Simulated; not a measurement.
# Cr4Si4, r2SCAN: a self-consistent calculation at fixed positions

Program: an electronic-structure code (development build), plane waves with its own PAW datasets. The cell matches entry 1010034 of the Crystallography Open Database, at 0.987 times its volume per atom.

## Input

Lengths are in Å, energies in eV and positions fractional. Keys for the starting density, mixing and convergence are left out.

```yaml
crystal:
  lattice:
    - [4.600507, 0.0, 0.0]
    - [0.0, 4.600507, 0.0]
    - [0.0, 0.0, 4.600507]
  atoms:
    - { symbol: Cr, position: [0.136, 0.136, 0.136] }
    - { symbol: Cr, position: [0.364, 0.864, 0.636] }
    - { symbol: Cr, position: [0.636, 0.364, 0.864] }
    - { symbol: Cr, position: [0.864, 0.636, 0.364] }
    - { symbol: Si, position: [0.846, 0.846, 0.846] }
    - { symbol: Si, position: [0.654, 0.154, 0.346] }
    - { symbol: Si, position: [0.346, 0.654, 0.154] }
    - { symbol: Si, position: [0.154, 0.346, 0.654] }
kpoints:
  mp_grid: { grid: [4, 4, 4], shift: [0.0, 0.0, 0.0] }
magnetization:
  spin_polarized: false
scf:
  occupations: { method: fermi_dirac, width: 0.0843 }
  lower_state_search: "off"
hamiltonian:
  pseudopotentials: { kind: paw }
  xc: r2scan
basis:
  ecutwfc: 500
```

## Result

- Free energy: -16088.1093 eV per cell, -2011.0137 eV per atom (its zero depends on the PAW datasets)
- Energy extrapolated to zero smearing: -16088.0159 eV per cell
- Valence electrons: 72
- k-points at the start of the run: 11
- Spin: not polarised

Electrons near each atom are the smooth valence density's integral over a sphere (radii in Å: Cr 1.40, Si 1.40). The spheres may overlap, only waves up to 11 Å⁻¹ are summed, and the values aren't ionic charges.

| Atom | Electrons |
|---|---|
| Cr 1 | 13.94 |
| Cr 2 | 13.94 |
| Cr 3 | 13.94 |
| Cr 4 | 13.94 |
| Si 5 | 3.89 |
| Si 6 | 3.89 |
| Si 7 | 3.89 |
| Si 8 | 3.89 |

Long-wave Fourier components of the smooth valence density, as its integral over the cell times exp(-iG·r), in electrons:

| h k l | d, Å | Re | Im |
|---|---|---|---|
| 0 1 1 | 3.253 | 0.00 | -17.2 |
| 0 1 -1 | 3.253 | 0.00 | -17.2 |
| 1 0 1 | 3.253 | 0.00 | -17.2 |
| 1 0 -1 | 3.253 | 0.00 | 17.2 |
| 1 1 0 | 3.253 | 0.00 | -17.2 |
| 1 -1 0 | 3.253 | 0.00 | -17.2 |
| 1 1 1 | 2.656 | 10.3 | 13.2 |
| 1 1 -1 | 2.656 | 10.3 | -13.2 |
| 1 -1 1 | 2.656 | 10.3 | -13.2 |
| 1 -1 -1 | 2.656 | 10.3 | 13.2 |
| 0 0 2 | 2.300 | -4.52 | 0.00 |
| 0 2 0 | 2.300 | -4.52 | 0.00 |
| 2 0 0 | 2.300 | -4.52 | 0.00 |
| 0 1 2 | 2.057 | 0.00 | -17.3 |

This state isn't known to be the ground state.
